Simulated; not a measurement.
# Zr4Cu2Sb4, a composed functional: a self-consistent calculation at fixed positions

Program: an electronic-structure code (development build), plane waves with its own PAW datasets. The cell is a known structure type with other elements put in, at an estimated volume. It was generated, and needn't be a real material.

## Input

Lengths are in Å, energies in eV and positions fractional. Keys for the starting density, mixing and convergence are left out.

```yaml
crystal:
  lattice:
    - [4.321511, 0.0, 0.0]
    - [2.160755, -8.149151, 0.0]
    - [0.0, 0.0, -6.716569]
  atoms:
    - { symbol: Zr, position: [0.30247, 0.39506, 0.47018] }
    - { symbol: Zr, position: [0.69753, 0.60494, 0.97018] }
    - { symbol: Zr, position: [0.47879, 0.04242, 0.77876] }
    - { symbol: Zr, position: [0.52121, 0.95758, 0.27876] }
    - { symbol: Cu, position: [0.09896, 0.80208, 0.60448] }
    - { symbol: Cu, position: [0.90104, 0.19792, 0.10448] }
    - { symbol: Sb, position: [0.06721, 0.86558, 0.0] }
    - { symbol: Sb, position: [0.93279, 0.13442, 0.5] }
    - { symbol: Sb, position: [0.32152, 0.35696, 0.98907] }
    - { symbol: Sb, position: [0.67848, 0.64304, 0.48907] }
kpoints:
  mp_grid: { grid: [4, 3, 3], shift: [0.0, 0.5, 0.5] }
magnetization:
  spin_polarized: false
scf:
  occupations: { method: fermi_dirac }
  lower_state_search: "off"
hamiltonian:
  pseudopotentials: { kind: paw }
  xc: { exchange: r2scan, correlation: pbesol }
basis:
  ecutwfc: 500
```

## Result

- Free energy: -56117.4234 eV per cell, -5611.7423 eV per atom (its zero depends on the PAW datasets)
- Energy extrapolated to zero smearing: -56117.2973 eV per cell
- Valence electrons: 146
- k-points at the start of the run: 14
- Spin: not polarised

Electrons near each atom are the smooth valence density's integral over a sphere (radii in Å: Zr 1.40, Cu 1.40, Sb 1.40). The spheres may overlap, only waves up to 11 Å⁻¹ are summed, and the values aren't ionic charges.

| Atom | Electrons |
|---|---|
| Zr 1 | 9.82 |
| Zr 2 | 9.82 |
| Zr 3 | 9.96 |
| Zr 4 | 9.96 |
| Cu 5 | 18.48 |
| Cu 6 | 18.48 |
| Sb 7 | 13.34 |
| Sb 8 | 13.34 |
| Sb 9 | 13.31 |
| Sb 10 | 13.31 |

Long-wave Fourier components of the smooth valence density, as its integral over the cell times exp(-iG·r), in electrons:

| h k l | d, Å | Re | Im |
|---|---|---|---|
| 0 1 0 | 8.149 | 16.6 | 0.00 |
| 0 1 1 | 5.183 | -15.8 | -16.5 |
| 0 1 -1 | 5.183 | 15.8 | -16.5 |
| 1 0 0 | 4.177 | 16.2 | 0.00 |
| 1 1 0 | 4.177 | 16.2 | 0.00 |
| 0 2 0 | 4.075 | -16.1 | 0.00 |
| 1 1 1 | 3.547 | -11.8 | -0.50 |
| 1 1 -1 | 3.547 | 11.8 | -0.50 |
| 1 0 1 | 3.547 | 11.8 | 0.50 |
| 1 0 -1 | 3.547 | -11.8 | 0.50 |
| 0 2 1 | 3.484 | -3.49 | 10.2 |
| 0 2 -1 | 3.484 | 3.49 | 10.2 |
| 1 2 0 | 3.382 | 14.7 | 0.00 |
| 1 -1 0 | 3.382 | 14.7 | 0.00 |

This state isn't known to be the ground state.
